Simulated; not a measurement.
# PdS2, HSE06 with spin-orbit coupling: a self-consistent calculation at fixed positions

Program: an electronic-structure code (development build), plane waves with its own PAW datasets. The cell is a known structure type with other elements put in, at an estimated volume. It was generated, and needn't be a real material.

## Input

Lengths are in Å, energies in eV and positions fractional. Keys for the starting density, mixing and convergence are left out.

```yaml
crystal:
  lattice:
    - [1.786743, 3.094729, 0.0]
    - [-1.786743, 3.094729, 0.0]
    - [0.0, 0.0, 4.857872]
  atoms:
    - { symbol: Pd, position: [0.0, 0.0, 0.0] }
    - { symbol: S, position: [0.3333, 0.3334, 0.25] }
    - { symbol: S, position: [0.6667, 0.6666, 0.75] }
kpoints:
  mp_grid: { grid: [4, 4, 2], shift: [0, 0, 0] }
magnetization:
  noncollinear: true
  spin_orbit: true
scf:
  occupations: { method: fermi_dirac }
hamiltonian:
  pseudopotentials: { kind: paw_fr }
  xc: hse06
basis:
  ecutwfc: 420
```

## Result

The hybrid ran on the mesh above. Its free energy and density were then corrected to a 6×6×4 mesh, by adding the change that a PBE run showed between the two meshes.

- Free energy: -8779.7096 eV per cell, -2926.5699 eV per atom (its zero depends on the PAW datasets)
- Valence electrons: 30
- k-points at the start of the run: 14
- Spin: spinor wavefunctions, with every site's spin moment under 0.01 μB

Electrons near each atom are the smooth valence density's integral over a sphere (radii in Å: Pd 1.40, S 1.32). The spheres may overlap, only waves up to 11 Å⁻¹ are summed, and the values aren't ionic charges.

| Atom | Electrons |
|---|---|
| Pd 1 | 17.58 |
| S 2 | 5.29 |
| S 3 | 5.29 |

Long-wave Fourier components of the smooth valence density, as the integral over the cell of the density times exp(-iG·r), in electrons:

| h k l | d, Å | Re | Im |
|---|---|---|---|
| 0 0 1 | 4.858 | 14.9 | 0.00 |
| 0 1 0 | 3.095 | 9.15 | 0.00 |
| 1 0 0 | 3.095 | 9.15 | 0.00 |
| 1 1 0 | 3.095 | 9.15 | 0.00 |
| 0 1 1 | 2.610 | 6.86 | 0.00 |
| 0 1 -1 | 2.610 | 13.6 | 0.00 |
| 1 0 1 | 2.610 | 6.86 | 0.00 |
| 1 0 -1 | 2.610 | 13.5 | 0.00 |
| 1 1 1 | 2.610 | 13.5 | 0.00 |
| 1 1 -1 | 2.610 | 6.86 | 0.00 |
| 0 0 2 | 2.429 | 6.31 | 0.00 |
| 0 1 2 | 1.911 | 7.44 | 0.00 |
| 0 1 -2 | 1.911 | 7.42 | 0.00 |
| 1 0 2 | 1.911 | 7.45 | 0.00 |

This state isn't known to be the ground state.
